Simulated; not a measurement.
# CuO, r2SCAN +U with spin-orbit coupling: a self-consistent calculation at fixed positions

Program: an electronic-structure code (development build), plane waves with its own PAW datasets. The cell is a known structure type with other elements put in, at an estimated volume. It was generated, and needn't be a real material.

## Input

Lengths are in Å, energies in eV and positions fractional. Keys for the starting density, mixing and convergence are left out.

```yaml
crystal:
  lattice:
    - [0.0, 2.205243, 2.205243]
    - [2.205243, 0.0, 2.205243]
    - [2.205243, 2.205243, 0.0]
  atoms:
    - { symbol: Cu, position: [0.0, 0.0, 0.0], spin: 1, spin_axis: [0.21999, 0.26825, 0.9379] }
    - { symbol: O, position: [0.5, 0.5, 0.5] }
kpoints:
  mp_grid: { grid: [7, 7, 7], shift: [0.0, 0.0, 0.0] }
magnetization:
  noncollinear: true
  spin_orbit: true
scf:
  occupations: { method: fermi_dirac, width: 0.1382 }
hamiltonian:
  pseudopotentials: { kind: paw_fr }
  xc: r2scan
  hubbard:
    projectors: all-electron-ortho-atomic
    sites: [{ species: Cu, l: d, u_eff: 1.68 }]
basis:
  ecutwfc: 500
```

## Result

- Free energy: -7196.1296 eV per cell, -3598.0648 eV per atom (its zero depends on the PAW datasets)
- Energy extrapolated to zero smearing: -7196.1021 eV per cell
- Valence electrons: 25
- k-points at the start of the run: 172
- Spin: spinor wavefunctions
- Total spin moment of the cell: about (0.2, 0.3, 0.9) μB

Electrons near each atom are the smooth valence density's integral over a sphere (radii in Å: Cu 1.40, O 0.95). The spheres may overlap, only waves up to 11 Å⁻¹ are summed, and the values aren't ionic charges. The spin moments are the program's own, under a smooth weight round each atom that overlaps its neighbours', so an atom can show some of a neighbour's spin and they needn't add up to the total.

| Atom | Electrons | Spin moment (x, y, z), μB |
|---|---|---|
| Cu 1 | 18.51 | 0.13, 0.16, 0.56 |
| O 2 | 5.57 | 0.09, 0.11, 0.40 |

Eigenvalues of the Hubbard occupation matrices (spin and orbital together):

- Cu 1 3d: 0.72 0.72 0.99 0.99 1.00 1.00 1.00 1.00 1.00 1.00

Long-wave Fourier components of the smooth valence density, as its integral over the cell times exp(-iG·r), in electrons:

| h k l | d, Å | Re | Im |
|---|---|---|---|
| 0 0 1 | 2.546 | 9.44 | 0.00 |
| 0 1 0 | 2.546 | 9.44 | 0.00 |
| 1 0 0 | 2.546 | 9.44 | 0.00 |
| 1 1 1 | 2.546 | 9.44 | 0.00 |
| 0 1 1 | 2.205 | 15.6 | 0.00 |
| 1 0 1 | 2.205 | 15.6 | 0.00 |
| 1 1 0 | 2.205 | 15.6 | 0.00 |
| 0 1 -1 | 1.559 | 11.0 | 0.00 |
| 1 0 -1 | 1.559 | 11.0 | 0.00 |
| 1 1 2 | 1.559 | 11.0 | 0.00 |
| 1 2 1 | 1.559 | 11.0 | 0.00 |
| 1 -1 0 | 1.559 | 11.0 | 0.00 |
| 2 1 1 | 1.559 | 11.0 | 0.00 |
| 0 1 2 | 1.330 | 6.12 | 0.00 |

This state isn't known to be the ground state.
